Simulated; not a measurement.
# Ba2Br2Cl2, r2SCAN: a self-consistent calculation at fixed positions

Program: an electronic-structure code (development build), plane waves with its own PAW datasets. The cell is a known structure type with other elements put in, then strained and with its atoms displaced. It was generated, and needn't be a real material.

## Input

Lengths are in Å, energies in eV and positions fractional. Keys for the starting density, mixing and convergence are left out.

```yaml
crystal:
  lattice:
    - [4.888374, -0.006277, -0.122055]
    - [-0.006277, 5.040693, -0.061252]
    - [-0.201467, -0.101104, 7.687515]
  atoms:
    - { symbol: Ba, position: [0.271991, 0.268368, 0.207579] }
    - { symbol: Ba, position: [0.790494, 0.76108, 0.802886] }
    - { symbol: Br, position: [0.230892, 0.23076, 0.612997] }
    - { symbol: Br, position: [0.756128, 0.708689, 0.351908] }
    - { symbol: Cl, position: [0.757601, 0.222958, 0.988547] }
    - { symbol: Cl, position: [0.223276, 0.758132, 0.985094] }
kpoints:
  mp_grid: { grid: [4, 4, 3], shift: [0.5, 0.5, 0.5] }
magnetization:
  spin_polarized: false
scf:
  occupations: { method: fermi_dirac }
  lower_state_search: "off"
hamiltonian:
  pseudopotentials: { kind: paw }
  xc: r2scan
basis:
  ecutwfc: 500
```

## Result

- Free energy: -19696.6192 eV per cell, -3282.7699 eV per atom (its zero depends on the PAW datasets)
- Energy extrapolated to zero smearing: -19696.6192 eV per cell
- Valence electrons: 48
- k-points at the start of the run: 24
- Spin: not polarised

Electrons near each atom are the smooth valence density's integral over a sphere (radii in Å: Ba 1.40, Br 1.40, Cl 1.28). The spheres may overlap, only waves up to 11 Å⁻¹ are summed, and the values aren't ionic charges.

| Atom | Electrons |
|---|---|
| Ba 1 | 7.34 |
| Ba 2 | 7.46 |
| Br 3 | 6.11 |
| Br 4 | 6.11 |
| Cl 5 | 6.35 |
| Cl 6 | 6.41 |

Long-wave Fourier components of the smooth valence density, as its integral over the cell times exp(-iG·r), in electrons:

| h k l | d, Å | Re | Im |
|---|---|---|---|
| 0 0 1 | 7.678 | 8.96 | -0.01 |
| 0 1 0 | 5.039 | 0.22 | -0.03 |
| 1 0 0 | 4.883 | 2.72 | 0.01 |
| 0 1 -1 | 4.263 | 5.36 | -1.16 |
| 1 0 -1 | 4.220 | 4.25 | -1.22 |
| 0 1 1 | 4.165 | -2.52 | 3.57 |
| 1 0 1 | 4.028 | -2.42 | 3.30 |
| 0 0 2 | 3.839 | 0.62 | 1.96 |
| 1 -1 0 | 3.513 | 7.67 | -2.02 |
| 1 1 0 | 3.501 | -7.15 | 1.81 |
| 1 1 -1 | 3.253 | 10.4 | 1.42 |
| 1 -1 -1 | 3.218 | -9.55 | 1.45 |
| 1 -1 1 | 3.172 | -9.69 | -0.82 |
| 1 1 1 | 3.122 | 9.12 | 3.75 |

This state isn't known to be the ground state.
